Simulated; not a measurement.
# Pr2Se2Te4, LDA: a self-consistent calculation at fixed positions

Program: an electronic-structure code (development build), plane waves with its own PAW datasets. The cell is strained, with displaced atoms. It was generated, and needn't be a real material.

## Input

Lengths are in Å, energies in eV and positions fractional. Keys for the starting density, mixing and convergence are left out.

```yaml
crystal:
  lattice:
    - [4.298605, 0.077152, -0.019603]
    - [1.922717, -12.216804, -0.252044]
    - [0.019649, -0.082676, -4.285971]
  atoms:
    - { symbol: Pr, position: [0.15102, 0.639961, 0.70852] }
    - { symbol: Pr, position: [0.767376, 0.364369, 0.204795] }
    - { symbol: Se, position: [0.295673, 0.427011, 0.752583] }
    - { symbol: Se, position: [0.679344, 0.570863, 0.322293] }
    - { symbol: Te, position: [0.919946, 0.159328, 0.751288] }
    - { symbol: Te, position: [0.074139, 0.868911, 0.243854] }
    - { symbol: Te, position: [0.583169, 0.841718, 0.794743] }
    - { symbol: Te, position: [0.460894, 0.157084, 0.245832] }
kpoints:
  mp_grid: { grid: [4, 2, 4], shift: [0.5, 0.0, 0.5] }
magnetization:
  spin_polarized: false
scf:
  occupations: { method: gaussian, width: 0.0494 }
  lower_state_search: "off"
hamiltonian:
  pseudopotentials: { kind: paw }
  xc: lda
basis:
  ecutwfc: 420
```

## Result

- Free energy: -51585.8844 eV per cell, -6448.2356 eV per atom (its zero depends on the PAW datasets)
- Energy extrapolated to zero smearing: -51585.8460 eV per cell
- Valence electrons: 122
- k-points at the start of the run: 16
- Spin: not polarised

Electrons near each atom are the smooth valence density's integral over a sphere (radii in Å: Pr 1.40, Se 1.40, Te 1.40). The spheres may overlap, only waves up to 11 Å⁻¹ are summed, and the values aren't ionic charges.

| Atom | Electrons |
|---|---|
| Pr 1 | 10.47 |
| Pr 2 | 10.52 |
| Se 3 | 15.18 |
| Se 4 | 15.19 |
| Te 5 | 14.10 |
| Te 6 | 14.06 |
| Te 7 | 14.10 |
| Te 8 | 14.11 |

Long-wave Fourier components of the smooth valence density, as its integral over the cell times exp(-iG·r), in electrons:

| h k l | d, Å | Re | Im |
|---|---|---|---|
| 0 1 0 | 12.242 | -8.23 | -1.58 |
| 0 2 0 | 6.121 | -3.20 | 1.48 |
| 0 0 1 | 4.283 | -1.18 | 0.94 |
| 1 0 0 | 4.258 | -4.49 | 4.24 |
| 1 1 0 | 4.205 | 7.54 | 2.78 |
| 0 1 1 | 4.093 | 5.31 | -6.04 |
| 0 3 0 | 4.081 | -35.5 | 4.71 |
| 0 1 -1 | 3.994 | 8.52 | -0.18 |
| 1 -1 0 | 3.861 | 4.15 | -1.45 |
| 1 2 0 | 3.745 | 4.31 | -3.01 |
| 0 2 1 | 3.576 | -8.24 | 7.36 |
| 0 2 -1 | 3.446 | -0.50 | 13.9 |
| 1 -2 0 | 3.290 | -10.6 | -3.14 |
| 1 3 0 | 3.172 | -5.06 | 1.11 |

This state isn't known to be the ground state.
